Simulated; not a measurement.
# Si8Ir2Ce3, r2SCAN: a self-consistent calculation at fixed positions

Program: an electronic-structure code (development build), plane waves with its own PAW datasets. The cell is a known structure type with other elements put in, at an estimated volume. It was generated, and needn't be a real material.

## Input

Lengths are in Å, energies in eV and positions fractional. Keys for the starting density, mixing and convergence are left out.

```yaml
crystal:
  lattice:
    - [4.180832, 0.0, 0.0]
    - [2.090416, -13.282355, 0.0]
    - [0.0, 0.0, -4.276628]
  atoms:
    - { symbol: Si, position: [0.4077, 0.1846, 0.0] }
    - { symbol: Si, position: [0.5923, 0.8154, 0.0] }
    - { symbol: Si, position: [0.4534, 0.0932, 0.5] }
    - { symbol: Si, position: [0.5466, 0.9068, 0.5] }
    - { symbol: Si, position: [0.224, 0.552, 0.0] }
    - { symbol: Si, position: [0.776, 0.448, 0.0] }
    - { symbol: Ir, position: [0.1335, 0.733, 0.0] }
    - { symbol: Ir, position: [0.8665, 0.267, 0.0] }
    - { symbol: Ce, position: [0.0, 0.0, 0.0] }
    - { symbol: Si, position: [0.0941, 0.8118, 0.5] }
    - { symbol: Si, position: [0.9059, 0.1882, 0.5] }
    - { symbol: Ce, position: [0.3162, 0.3676, 0.5] }
    - { symbol: Ce, position: [0.6838, 0.6324, 0.5] }
kpoints:
  mp_grid: { grid: [4, 2, 4], shift: [0.0, 0.0, 0.0] }
magnetization:
  spin_polarized: false
scf:
  occupations: { method: fermi_dirac }
  lower_state_search: standard
hamiltonian:
  pseudopotentials: { kind: paw }
  xc: r2scan
basis:
  ecutwfc: 500
```

## Result

- Free energy: -48789.0101 eV per cell, -3753.0008 eV per atom (its zero depends on the PAW datasets)
- Energy extrapolated to zero smearing: -48788.7790 eV per cell
- Valence electrons: 102
- k-points at the start of the run: 18
- Spin: not polarised

Electrons near each atom are the smooth valence density's integral over a sphere (radii in Å: Si 1.40, Ir 1.40, Ce 1.40). The spheres may overlap, only waves up to 11 Å⁻¹ are summed, and the values aren't ionic charges.

| Atom | Electrons |
|---|---|
| Si 1 | 3.80 |
| Si 2 | 3.80 |
| Si 3 | 3.67 |
| Si 4 | 3.67 |
| Si 5 | 3.50 |
| Si 6 | 3.50 |
| Ir 7 | 16.46 |
| Ir 8 | 16.46 |
| Ce 9 | 9.31 |
| Si 10 | 3.77 |
| Si 11 | 3.77 |
| Ce 12 | 9.29 |
| Ce 13 | 9.29 |

Long-wave Fourier components of the smooth valence density, as its integral over the cell times exp(-iG·r), in electrons:

| h k l | d, Å | Re | Im |
|---|---|---|---|
| 0 1 0 | 13.282 | -2.51 | 0.00 |
| 0 2 0 | 6.641 | -23.1 | 0.00 |
| 0 3 0 | 4.428 | 15.9 | 0.00 |
| 0 0 1 | 4.277 | 18.8 | 0.00 |
| 1 0 0 | 4.130 | 15.1 | 0.00 |
| 1 1 0 | 4.130 | 15.1 | 0.00 |
| 0 1 1 | 4.071 | 6.27 | 0.00 |
| 0 1 -1 | 4.071 | 6.27 | 0.00 |
| 1 2 0 | 3.781 | -5.56 | 0.00 |
| 1 -1 0 | 3.781 | -5.56 | 0.00 |
| 0 2 1 | 3.596 | -14.4 | 0.00 |
| 0 2 -1 | 3.596 | -14.4 | 0.00 |
| 0 4 0 | 3.321 | 13.5 | 0.00 |
| 1 3 0 | 3.285 | -13.0 | 0.00 |

This state isn't known to be the ground state.
